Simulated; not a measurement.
# Os2LuIr2, r2SCAN with spin-orbit coupling: a self-consistent calculation at fixed positions

Program: an electronic-structure code (development build), plane waves with its own PAW datasets. The cell is a known structure type with other elements put in, at an estimated volume. It was generated, and needn't be a real material.

## Input

Lengths are in Å, energies in eV and positions fractional. Keys for the starting density, mixing and convergence are left out.

```yaml
crystal:
  lattice:
    - [0.0, 4.095587, 0.0]
    - [4.095587, 0.0, 0.0]
    - [2.047794, 2.047794, -4.758684]
  atoms:
    - { symbol: Os, position: [0.75, 0.25, 0.5] }
    - { symbol: Os, position: [0.25, 0.75, 0.5] }
    - { symbol: Lu, position: [0.0, 0.0, 0.0] }
    - { symbol: Ir, position: [0.375, 0.375, 0.25] }
    - { symbol: Ir, position: [0.625, 0.625, 0.75] }
kpoints:
  mp_grid: { grid: [5, 5, 4], shift: [0.5, 0.5, 0.0] }
magnetization:
  noncollinear: true
  spin_orbit: true
scf:
  occupations: { method: fermi_dirac }
hamiltonian:
  pseudopotentials: { kind: paw_fr }
  xc: r2scan
basis:
  ecutwfc: 500
```

## Result

- Free energy: -61310.7176 eV per cell, -12262.1435 eV per atom (its zero depends on the PAW datasets)
- Energy extrapolated to zero smearing: -61310.6113 eV per cell
- Valence electrons: 91
- k-points at the start of the run: 33
- Spin: spinor wavefunctions, with every site's spin moment under 0.01 μB

Electrons near each atom are the smooth valence density's integral over a sphere (radii in Å: Os 1.40, Lu 1.40, Ir 1.40). The spheres may overlap, only waves up to 11 Å⁻¹ are summed, and the values aren't ionic charges.

| Atom | Electrons |
|---|---|
| Os 1 | 15.61 |
| Os 2 | 15.61 |
| Lu 3 | 22.92 |
| Ir 4 | 16.92 |
| Ir 5 | 16.92 |

Long-wave Fourier components of the smooth valence density, as its integral over the cell times exp(-iG·r), in electrons:

| h k l | d, Å | Re | Im |
|---|---|---|---|
| 0 0 1 | 4.759 | -4.13 | 0.00 |
| 0 1 0 | 3.762 | 2.39 | 0.00 |
| 1 0 0 | 3.762 | 2.39 | 0.00 |
| 0 1 1 | 3.762 | 2.39 | 0.00 |
| 1 0 1 | 3.762 | 2.39 | 0.00 |
| 1 1 1 | 2.896 | 18.4 | 0.00 |
| 1 -1 0 | 2.896 | 18.4 | 0.00 |
| 0 1 2 | 2.508 | 26.7 | 0.00 |
| 0 1 -1 | 2.508 | 26.7 | 0.00 |
| 1 0 2 | 2.508 | 26.7 | 0.00 |
| 1 0 -1 | 2.508 | 26.7 | 0.00 |
| 1 1 0 | 2.474 | 29.5 | 0.00 |
| 1 1 2 | 2.474 | 29.5 | 0.00 |
| 1 -1 1 | 2.474 | 29.5 | 0.00 |

This state isn't known to be the ground state.
